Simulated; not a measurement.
# As6Be8, r2SCAN: a self-consistent calculation at fixed positions

Program: an electronic-structure code (development build), plane waves with its own PAW datasets. The cell is a slab in vacuum. It was generated, and needn't be a real material.

## Input

Lengths are in Å, energies in eV and positions fractional. Keys for the starting density, mixing and convergence are left out.

```yaml
crystal:
  lattice:
    - [6.433178, 0.0, 0.0]
    - [2.177464, -6.002082, 0.0]
    - [0.0, 0.0, 21.61801505]
  atoms:
    - { symbol: As, position: [0.589503, 0.054297, 0.48259093] }
    - { symbol: As, position: [0.760354, 0.464956, 0.45258967] }
    - { symbol: As, position: [0.170073, 0.701968, 0.43783295] }
    - { symbol: As, position: [0.300357, 0.514541, 0.59493133] }
    - { symbol: As, position: [0.713821, 0.69779, 0.60680941] }
    - { symbol: As, position: [0.089979, 0.99443, 0.56583645] }
    - { symbol: Be, position: [0.44743, 0.724361, 0.52385138] }
    - { symbol: Be, position: [0.213943, 0.300677, 0.49628918] }
    - { symbol: Be, position: [0.723625, 0.283013, 0.5622635] }
    - { symbol: Be, position: [0.500217, 0.354578, 0.40885368] }
    - { symbol: Be, position: [0.429278, 0.065703, 0.60443095] }
    - { symbol: Be, position: [0.942499, 0.675314, 0.52529379] }
    - { symbol: Be, position: [0.516824, 0.829773, 0.39319059] }
    - { symbol: Be, position: [0.954705, 0.061141, 0.43758564] }
kpoints:
  mp_grid: { grid: [3, 3, 1], shift: [0.5, 0.0, 0.0] }
magnetization:
  spin_polarized: false
scf:
  occupations: { method: fermi_dirac, width: 0.0142 }
  lower_state_search: "off"
hamiltonian:
  pseudopotentials: { kind: paw }
  xc: r2scan
efield:
  axis: 3
  dipole_correction: true
  amplitude: 0.239
basis:
  ecutwfc: 500
```

## Result

- Free energy: -29923.9530 eV per cell, -2137.4252 eV per atom (its zero depends on the PAW datasets)
- Energy extrapolated to zero smearing: -29923.9501 eV per cell
- Valence electrons: 106
- k-points at the start of the run: 5
- Spin: not polarised

Electrons near each atom are the smooth valence density's integral over a sphere (radii in Å: As 1.40, Be 1.31). The spheres may overlap, only waves up to 11 Å⁻¹ are summed, and the values aren't ionic charges.

| Atom | Electrons |
|---|---|
| As 1 | 14.09 |
| As 2 | 14.09 |
| As 3 | 14.04 |
| As 4 | 13.83 |
| As 5 | 13.96 |
| As 6 | 13.96 |
| Be 7 | 1.62 |
| Be 8 | 1.39 |
| Be 9 | 1.36 |
| Be 10 | 1.53 |
| Be 11 | 1.36 |
| Be 12 | 1.68 |
| Be 13 | 1.18 |
| Be 14 | 1.52 |

Long-wave Fourier components of the smooth valence density, as its integral over the cell times exp(-iG·r), in electrons:

| h k l | d, Å | Re | Im |
|---|---|---|---|
| 0 0 1 | 21.618 | -94.3 | 11.4 |
| 0 0 2 | 10.809 | 64.1 | -16.0 |
| 0 0 3 | 7.206 | -26.8 | 10.8 |
| 1 0 0 | 6.048 | -2.34 | 1.92 |
| 0 1 0 | 6.002 | -8.03 | 18.8 |
| 1 0 1 | 5.824 | 3.83 | -2.99 |
| 1 0 -1 | 5.824 | -0.40 | -1.17 |
| 0 1 1 | 5.783 | 0.55 | -15.7 |
| 0 1 -1 | 5.783 | 10.2 | -14.3 |
| 0 0 4 | 5.404 | -5.09 | 2.58 |
| 1 0 2 | 5.278 | -5.48 | 3.58 |
| 1 0 -2 | 5.278 | 4.37 | 2.03 |
| 1 1 0 | 5.248 | 8.04 | 4.79 |
| 0 1 2 | 5.247 | 8.24 | 4.64 |

This state isn't known to be the ground state.
